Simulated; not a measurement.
# Pr2O2Te, r2SCAN: a self-consistent calculation at fixed positions

Program: an electronic-structure code (development build), plane waves with its own PAW datasets. The cell matches entry 1522147 of the Crystallography Open Database, at 1.040 times its volume per atom.

## Input

Lengths are in Å, energies in eV and positions fractional. Keys for the starting density, mixing and convergence are left out.

```yaml
crystal:
  lattice:
    - [0.0, 4.110261, 0.0]
    - [4.110261, 0.0, 0.0]
    - [2.055131, 2.055131, -6.514686]
  atoms:
    - { symbol: Pr, position: [0.34094, 0.34094, 0.31812] }
    - { symbol: Pr, position: [0.65906, 0.65906, 0.68188] }
    - { symbol: O, position: [0.25, 0.75, 0.5] }
    - { symbol: O, position: [0.75, 0.25, 0.5] }
    - { symbol: Te, position: [0.0, 0.0, 0.0] }
kpoints:
  mp_grid: { grid: [5, 5, 3], shift: [0.0, 0.0, 0.5] }
magnetization:
  spin_polarized: false
scf:
  occupations: { method: fermi_dirac, width: 0.0341 }
  lower_state_search: standard
hamiltonian:
  pseudopotentials: { kind: paw }
  xc: r2scan
basis:
  ecutwfc: 500
```

## Result

- Free energy: -22036.8882 eV per cell, -4407.3776 eV per atom (its zero depends on the PAW datasets)
- Energy extrapolated to zero smearing: -22036.8207 eV per cell
- Valence electrons: 54
- k-points at the start of the run: 24
- Spin: not polarised

Electrons near each atom are the smooth valence density's integral over a sphere (radii in Å: Pr 1.40, O 0.95, Te 1.40). The spheres may overlap, only waves up to 11 Å⁻¹ are summed, and the values aren't ionic charges.

| Atom | Electrons |
|---|---|
| Pr 1 | 10.38 |
| Pr 2 | 10.38 |
| O 3 | 5.71 |
| O 4 | 5.71 |
| Te 5 | 14.18 |

Long-wave Fourier components of the smooth valence density, as its integral over the cell times exp(-iG·r), in electrons:

| h k l | d, Å | Re | Im |
|---|---|---|---|
| 0 0 1 | 6.515 | -6.03 | 0.00 |
| 0 1 0 | 3.920 | 3.38 | 0.00 |
| 0 1 1 | 3.920 | 3.35 | 0.00 |
| 1 0 0 | 3.920 | 3.38 | 0.00 |
| 1 0 1 | 3.920 | 3.35 | 0.00 |
| 0 0 2 | 3.257 | 11.5 | 0.00 |
| 0 1 2 | 2.985 | 20.4 | 0.00 |
| 0 1 -1 | 2.985 | 20.4 | 0.00 |
| 1 0 2 | 2.985 | 20.4 | 0.00 |
| 1 0 -1 | 2.985 | 20.4 | 0.00 |
| 1 1 1 | 2.906 | 10.9 | 0.00 |
| 1 -1 0 | 2.906 | 10.9 | 0.00 |
| 1 1 0 | 2.654 | 12.8 | 0.00 |
| 1 -1 1 | 2.654 | 12.8 | 0.00 |

This state isn't known to be the ground state.
